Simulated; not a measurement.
# Ge8O16, r2SCAN +U: a self-consistent calculation at fixed positions

Program: an electronic-structure code (development build), plane waves with its own PAW datasets. The cell is a crystal's, with a point defect. It was generated, and needn't be a real material.

## Input

Lengths are in Å, energies in eV and positions fractional. Keys for the starting density, mixing and convergence are left out.

```yaml
crystal:
  lattice:
    - [4.43366544, 4.43366544, 0.0]
    - [-4.43366544, 4.43366544, 0.0]
    - [0.0, 0.0, 5.85243838]
  atoms:
    - { symbol: Ge, position: [0.0, 0.007757863, 0.009895233] }
    - { symbol: Ge, position: [0.0, 0.007757863, 0.490104767] }
    - { symbol: Ge, position: [0.5, 0.5, 0.0] }
    - { symbol: Ge, position: [0.5, 0.5, 0.5] }
    - { symbol: Ge, position: [0.5, 0.0, 0.25] }
    - { symbol: Ge, position: [0.5, 0.0, 0.75] }
    - { symbol: Ge, position: [0.0, 0.5, 0.25] }
    - { symbol: Ge, position: [0.0, 0.487938137, 0.75] }
    - { symbol: O, position: [0.304, 0.0, 0.0] }
    - { symbol: O, position: [0.304, 0.0, 0.5] }
    - { symbol: O, position: [0.804, 0.5, 0.0] }
    - { symbol: O, position: [0.804, 0.5, 0.5] }
    - { symbol: O, position: [0.696, 0.0, 0.0] }
    - { symbol: O, position: [0.696, 0.0, 0.5] }
    - { symbol: O, position: [0.196, 0.5, 0.0] }
    - { symbol: O, position: [0.196, 0.5, 0.5] }
    - { symbol: O, position: [0.5, 0.696, 0.25] }
    - { symbol: O, position: [0.5, 0.696, 0.75] }
    - { symbol: O, position: [0.0, 0.196, 0.25] }
    - { symbol: O, position: [0.0, 0.196, 0.75] }
    - { symbol: O, position: [0.5, 0.304, 0.25] }
    - { symbol: O, position: [0.5, 0.304, 0.75] }
    - { symbol: O, position: [0.0, 0.804, 0.25] }
    - { symbol: O, position: [0.0, 0.804, 0.75], spin: 1.0 }
kpoints:
  mp_grid: { grid: [3, 3, 3], shift: [0.5, 0.5, 0.5] }
magnetization:
  spin_polarized: true
scf:
  occupations: { method: gaussian, width: 0.0489 }
hamiltonian:
  pseudopotentials: { kind: paw }
  xc: r2scan
  hubbard:
    projectors: all-electron-ortho-atomic
    sites: [{ species: O, l: p, u_eff: 8.78 }]
basis:
  ecutwfc: 500
total_charge: 1
```

## Result

- Free energy: -43480.3076 eV per cell, -1811.6795 eV per atom (its zero depends on the PAW datasets)
- Energy extrapolated to zero smearing: -43480.3076 eV per cell
- Valence electrons: 207
- k-points at the start of the run: 8
- Spin: collinear

Electrons near each atom are the smooth valence density's integral over a sphere (radii in Å: Ge 1.40, O 0.95). The spheres may overlap, only waves up to 11 Å⁻¹ are summed, and the values aren't ionic charges. The spin moments are the program's own, from other spheres that don't overlap.

| Atom | Electrons | Spin moment, μB |
|---|---|---|
| Ge 1 | 14.05 | 0.00 |
| Ge 2 | 14.05 | 0.00 |
| Ge 3 | 14.00 | 0.00 |
| Ge 4 | 14.00 | 0.00 |
| Ge 5 | 13.99 | 0.00 |
| Ge 6 | 14.01 | 0.00 |
| Ge 7 | 14.00 | 0.00 |
| Ge 8 | 14.05 | 0.00 |
| O 9 | 5.92 | 0.01 |
| O 10 | 5.92 | 0.01 |
| O 11 | 5.91 | 0.00 |
| O 12 | 5.91 | 0.00 |
| O 13 | 5.92 | 0.01 |
| O 14 | 5.92 | 0.01 |
| O 15 | 5.91 | 0.00 |
| O 16 | 5.91 | 0.00 |
| O 17 | 5.91 | 0.00 |
| O 18 | 5.92 | 0.00 |
| O 19 | 5.97 | 0.00 |
| O 20 | 5.93 | 0.00 |
| O 21 | 5.92 | 0.00 |
| O 22 | 5.92 | 0.00 |
| O 23 | 5.92 | -0.01 |
| O 24 | 5.58 | 0.84 |

Long-wave Fourier components of the smooth valence density, as its integral over the cell times exp(-iG·r), in electrons:

| h k l | d, Å | Re | Im |
|---|---|---|---|
| 0 1 0 | 6.270 | -0.13 | -2.34 |
| 1 0 0 | 6.270 | -0.32 | 0.00 |
| 0 0 1 | 5.852 | 0.00 | -1.78 |
| 1 1 0 | 4.434 | -0.09 | -2.17 |
| 1 -1 0 | 4.434 | -0.09 | 2.17 |
| 0 1 1 | 4.278 | 1.12 | -1.45 |
| 0 1 -1 | 4.278 | -1.12 | 1.45 |
| 1 0 1 | 4.278 | 0.00 | -1.67 |
| 1 0 -1 | 4.278 | 0.00 | 1.67 |
| 1 1 1 | 3.534 | 1.00 | -1.35 |
| 1 1 -1 | 3.534 | -1.00 | 1.35 |
| 1 -1 1 | 3.534 | -1.00 | -1.35 |
| 1 -1 -1 | 3.534 | 1.00 | 1.35 |
| 0 2 0 | 3.135 | 84.6 | -0.66 |

This state isn't known to be the ground state.
